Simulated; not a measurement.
# Sc2Al2O2H2, a composed functional: a self-consistent calculation at fixed positions

Program: an electronic-structure code (development build), plane waves with its own PAW datasets. The cell is a known structure type with other elements put in, then strained and with its atoms displaced. It was generated, and needn't be a real material.

## Input

Lengths are in Å, energies in eV and positions fractional. Keys for the starting density, mixing and convergence are left out.

```yaml
crystal:
  lattice:
    - [1.630489, 2.886471, -0.026368]
    - [-1.630638, 2.886557, 0.031518]
    - [-0.178207, -1.915186, 10.388556]
  atoms:
    - { symbol: Sc, position: [0.958906, 0.019095, 4.2e-05] }
    - { symbol: Sc, position: [0.48048, 0.494442, 0.491099] }
    - { symbol: Al, position: [0.680808, 0.732038, 0.203322] }
    - { symbol: Al, position: [0.250769, 0.317384, 0.790003] }
    - { symbol: O, position: [0.157828, 0.252085, 0.595464] }
    - { symbol: O, position: [0.796698, 0.743609, 0.399034] }
    - { symbol: H, position: [0.6412, 0.575982, 0.870244] }
    - { symbol: H, position: [0.388555, 0.420103, 0.145109] }
kpoints:
  mp_grid: { grid: [6, 6, 2], shift: [0.5, 0.0, 0.5] }
magnetization:
  spin_polarized: false
scf:
  occupations: { method: cold, width: 0.0149 }
  lower_state_search: "off"
hamiltonian:
  pseudopotentials: { kind: paw }
  xc: { exchange: rpw86, correlation: vwn5 }
basis:
  ecutwfc: 420
```

## Result

- Free energy: -6680.3505 eV per cell, -835.0438 eV per atom (its zero depends on the PAW datasets)
- Energy extrapolated to zero smearing: -6680.3504 eV per cell
- Valence electrons: 42
- k-points at the start of the run: 36
- Spin: not polarised

Electrons near each atom are the smooth valence density's integral over a sphere (radii in Å: Sc 1.40, Al 1.40, O 0.95, H 0.66). The spheres may overlap, only waves up to 11 Å⁻¹ are summed, and the values aren't ionic charges.

| Atom | Electrons |
|---|---|
| Sc 1 | 9.74 |
| Sc 2 | 9.91 |
| Al 3 | 2.27 |
| Al 4 | 2.17 |
| O 5 | 5.76 |
| O 6 | 5.79 |
| H 7 | 0.68 |
| H 8 | 0.70 |

Long-wave Fourier components of the smooth valence density, as its integral over the cell times exp(-iG·r), in electrons:

| h k l | d, Å | Re | Im |
|---|---|---|---|
| 0 0 1 | 10.386 | -6.76 | -0.77 |
| 0 0 2 | 5.193 | 18.0 | 0.97 |
| 0 0 3 | 3.462 | 0.09 | -0.90 |
| 1 1 -1 | 2.874 | 4.22 | 0.92 |
| 1 1 0 | 2.839 | 3.70 | 0.45 |
| 0 1 0 | 2.835 | -1.49 | -0.92 |
| 1 0 0 | 2.819 | 2.59 | 1.44 |
| 1 0 -1 | 2.807 | 3.65 | 0.85 |
| 0 1 -1 | 2.777 | 6.05 | -0.74 |
| 1 1 -2 | 2.705 | 11.4 | 1.14 |
| 0 1 1 | 2.694 | 15.8 | -0.01 |
| 1 0 1 | 2.642 | 11.6 | 2.98 |
| 1 1 1 | 2.621 | 8.79 | 0.78 |
| 1 0 -2 | 2.612 | 8.75 | 2.22 |

This state isn't known to be the ground state.
